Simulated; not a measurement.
# Ce2Zn4Mg2, RPBE: a self-consistent calculation at fixed positions

Program: an electronic-structure code (development build), plane waves with its own PAW datasets. The cell is strained, with displaced atoms. It was generated, and needn't be a real material.

## Input

Lengths are in Å, energies in eV and positions fractional. Keys for the starting density, mixing and convergence are left out.

```yaml
crystal:
  lattice:
    - [-3.536268, 7.154728, 3.326669]
    - [3.52732, -0.080547, 3.478815]
    - [3.419103, 3.504947, 0.02767]
  atoms:
    - { symbol: Ce, position: [0.017054, 0.016854, 0.995643] }
    - { symbol: Ce, position: [0.514841, 0.514293, 0.982624] }
    - { symbol: Zn, position: [0.131023, 0.338428, 0.265256] }
    - { symbol: Zn, position: [0.633391, 0.896503, 0.245155] }
    - { symbol: Zn, position: [0.401416, 0.146865, 0.734522] }
    - { symbol: Zn, position: [0.850788, 0.660574, 0.768773] }
    - { symbol: Mg, position: [0.250842, 0.754249, 0.493242] }
    - { symbol: Mg, position: [0.754872, 0.276733, 0.469021] }
kpoints:
  mp_grid: { grid: [3, 4, 5], shift: [0.5, 0.0, 0.0] }
magnetization:
  spin_polarized: false
scf:
  occupations: { method: fermi_dirac }
  lower_state_search: "off"
hamiltonian:
  pseudopotentials: { kind: paw }
  xc: rpbe
basis:
  ecutwfc: 420
```

## Result

- Free energy: -30323.6243 eV per cell, -3790.4530 eV per atom (its zero depends on the PAW datasets)
- Energy extrapolated to zero smearing: -30323.4161 eV per cell
- Valence electrons: 92
- k-points at the start of the run: 31
- Spin: not polarised

Electrons near each atom are the smooth valence density's integral over a sphere (radii in Å: Ce 1.40, Zn 1.40, Mg 1.40). The spheres may overlap, only waves up to 11 Å⁻¹ are summed, and the values aren't ionic charges.

| Atom | Electrons |
|---|---|
| Ce 1 | 9.37 |
| Ce 2 | 9.43 |
| Zn 3 | 11.27 |
| Zn 4 | 11.22 |
| Zn 5 | 11.23 |
| Zn 6 | 11.27 |
| Mg 7 | 8.90 |
| Mg 8 | 8.94 |

Long-wave Fourier components of the smooth valence density, as its integral over the cell times exp(-iG·r), in electrons:

| h k l | d, Å | Re | Im |
|---|---|---|---|
| 1 0 0 | 8.015 | -2.18 | 2.52 |
| 1 0 1 | 4.234 | -0.46 | -0.46 |
| 0 1 0 | 4.211 | 2.17 | -1.94 |
| 0 1 1 | 4.186 | -3.42 | 0.06 |
| 1 -1 0 | 4.128 | 3.00 | -1.02 |
| 2 0 0 | 4.008 | -4.23 | -3.05 |
| 1 1 1 | 4.005 | -5.83 | -1.60 |
| 0 0 1 | 3.960 | -2.91 | -1.02 |
| 2 0 1 | 3.560 | -9.47 | 2.40 |
| 1 -1 -1 | 3.473 | -8.74 | -3.50 |
| 1 1 0 | 3.426 | -9.68 | -0.62 |
| 2 -1 0 | 3.295 | 6.10 | 2.74 |
| 2 1 1 | 3.182 | 0.47 | 2.78 |
| 1 0 -1 | 3.118 | 1.14 | 4.60 |

This state isn't known to be the ground state.
